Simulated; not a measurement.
# Cr6Pb2, r2SCAN: a self-consistent calculation at fixed positions

Program: an electronic-structure code (development build), plane waves with its own PAW datasets. The cell is a known structure type with other elements put in, then strained and with its atoms displaced. It was generated, and needn't be a real material.

## Input

Lengths are in Å, energies in eV and positions fractional. Keys for the starting density, mixing and convergence are left out.

```yaml
crystal:
  lattice:
    - [4.915335, -0.107689, -0.116573]
    - [-0.107689, 5.07986, -0.021545]
    - [-0.116573, -0.021545, 5.038288]
  atoms:
    - { symbol: Cr, position: [0.18527, 0.986379, 0.509847] }
    - { symbol: Cr, position: [0.462627, 0.744269, 0.96061] }
    - { symbol: Cr, position: [0.732413, 0.99231, 0.505852] }
    - { symbol: Cr, position: [0.544873, 0.262176, 0.99435] }
    - { symbol: Cr, position: [0.015063, 0.497173, 0.752683] }
    - { symbol: Cr, position: [0.965364, 0.518273, 0.251936] }
    - { symbol: Pb, position: [0.999966, 0.980384, 0.010996] }
    - { symbol: Pb, position: [0.507669, 0.545359, 0.493138] }
kpoints:
  mp_grid: { grid: [4, 4, 4], shift: [0.5, 0.0, 0.5] }
magnetization:
  spin_polarized: false
scf:
  occupations: { method: fermi_dirac, width: 0.0185 }
  lower_state_search: "off"
hamiltonian:
  pseudopotentials: { kind: paw }
  xc: r2scan
basis:
  ecutwfc: 500
```

## Result

- Free energy: -44129.0685 eV per cell, -5516.1336 eV per atom (its zero depends on the PAW datasets)
- Energy extrapolated to zero smearing: -44129.0628 eV per cell
- Valence electrons: 112
- k-points at the start of the run: 32
- Spin: not polarised

Electrons near each atom are the smooth valence density's integral over a sphere (radii in Å: Cr 1.40, Pb 1.40). The spheres may overlap, only waves up to 11 Å⁻¹ are summed, and the values aren't ionic charges.

| Atom | Electrons |
|---|---|
| Cr 1 | 13.49 |
| Cr 2 | 13.47 |
| Cr 3 | 13.53 |
| Cr 4 | 13.28 |
| Cr 5 | 13.38 |
| Cr 6 | 13.44 |
| Pb 7 | 12.46 |
| Pb 8 | 12.47 |

Long-wave Fourier components of the smooth valence density, as its integral over the cell times exp(-iG·r), in electrons:

| h k l | d, Å | Re | Im |
|---|---|---|---|
| 0 1 0 | 5.076 | -0.97 | 7.25 |
| 0 0 1 | 5.034 | -0.30 | 3.33 |
| 1 0 0 | 4.908 | 3.89 | 3.42 |
| 1 -1 0 | 3.607 | -4.41 | -0.71 |
| 1 0 -1 | 3.600 | -9.21 | 1.97 |
| 0 1 -1 | 3.592 | -4.11 | -3.74 |
| 0 1 1 | 3.557 | -5.55 | -2.47 |
| 1 1 0 | 3.454 | 5.87 | -1.20 |
| 1 0 1 | 3.434 | -1.40 | -3.35 |
| 1 -1 -1 | 2.971 | -0.19 | -1.68 |
| 1 1 -1 | 2.903 | 2.66 | 2.14 |
| 1 -1 1 | 2.895 | -11.6 | -4.88 |
| 1 1 1 | 2.796 | 3.23 | 2.30 |
| 0 2 0 | 2.538 | 27.6 | -0.51 |

This state isn't known to be the ground state.
